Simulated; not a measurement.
# Bi4S4Br4, a composed functional: a self-consistent calculation at fixed positions

Program: an electronic-structure code (development build), plane waves with its own PAW datasets. The cell is strained, with displaced atoms. It was generated, and needn't be a real material.

## Input

Lengths are in Å, energies in eV and positions fractional. Keys for the starting density, mixing and convergence are left out.

```yaml
crystal:
  lattice:
    - [7.771334, 0.276502, -0.040805]
    - [0.334423, 9.651337, -0.104914]
    - [-0.020402, -0.043372, 4.170353]
  atoms:
    - { symbol: Bi, position: [0.11144, 0.139112, 0.264583] }
    - { symbol: Bi, position: [0.8588, 0.861683, 0.746978] }
    - { symbol: Bi, position: [0.623058, 0.364538, 0.182866] }
    - { symbol: Bi, position: [0.411521, 0.64749, 0.73326] }
    - { symbol: S, position: [0.832212, 0.032397, 0.270022] }
    - { symbol: S, position: [0.185495, 0.968721, 0.742445] }
    - { symbol: S, position: [0.301662, 0.500227, 0.248972] }
    - { symbol: S, position: [0.728551, 0.536063, 0.751934] }
    - { symbol: Br, position: [0.481845, 0.803069, 0.252899] }
    - { symbol: Br, position: [0.508875, 0.190762, 0.687204] }
    - { symbol: Br, position: [0.991083, 0.67083, 0.276025] }
    - { symbol: Br, position: [0.000777, 0.336757, 0.744704] }
kpoints:
  mp_grid: { grid: [3, 2, 4], shift: [0.5, 0.5, 0.5] }
magnetization:
  spin_polarized: false
scf:
  occupations: { method: fermi_dirac, width: 0.0291 }
  lower_state_search: "off"
hamiltonian:
  pseudopotentials: { kind: paw }
  xc:
    exchange: { pbe: { weight: 1.0, kappa: 1.28, mu: 0.1232 } }
    correlation: pbe
basis:
  ecutwfc: 420
```

## Result

- Free energy: -63376.9527 eV per cell, -5281.4127 eV per atom (its zero depends on the PAW datasets)
- Energy extrapolated to zero smearing: -63376.9527 eV per cell
- Valence electrons: 112
- k-points at the start of the run: 12
- Spin: not polarised

Electrons near each atom are the smooth valence density's integral over a sphere (radii in Å: Bi 1.40, S 1.32, Br 1.40). The spheres may overlap, only waves up to 11 Å⁻¹ are summed, and the values aren't ionic charges.

| Atom | Electrons |
|---|---|
| Bi 1 | 12.74 |
| Bi 2 | 12.64 |
| Bi 3 | 12.65 |
| Bi 4 | 12.82 |
| S 5 | 5.38 |
| S 6 | 5.23 |
| S 7 | 5.25 |
| S 8 | 5.25 |
| Br 9 | 6.19 |
| Br 10 | 6.06 |
| Br 11 | 6.06 |
| Br 12 | 6.08 |

Long-wave Fourier components of the smooth valence density, as its integral over the cell times exp(-iG·r), in electrons:

| h k l | d, Å | Re | Im |
|---|---|---|---|
| 0 1 0 | 9.632 | -1.69 | 2.06 |
| 1 0 0 | 7.757 | 0.11 | 3.86 |
| 1 1 0 | 6.259 | 20.0 | -4.54 |
| 1 -1 0 | 5.845 | 20.5 | 1.93 |
| 0 2 0 | 4.816 | -4.64 | -1.70 |
| 1 2 0 | 4.226 | -16.9 | 0.46 |
| 0 0 1 | 4.170 | -1.28 | 0.61 |
| 1 -2 0 | 3.969 | 25.2 | -0.28 |
| 2 0 0 | 3.878 | 9.63 | 1.53 |
| 0 1 -1 | 3.856 | 13.4 | -2.32 |
| 0 1 1 | 3.798 | -20.5 | -2.16 |
| 2 1 0 | 3.688 | -30.5 | -0.01 |
| 1 0 -1 | 3.687 | 1.09 | 5.71 |
| 1 0 1 | 3.659 | -5.44 | 0.90 |

This state isn't known to be the ground state.
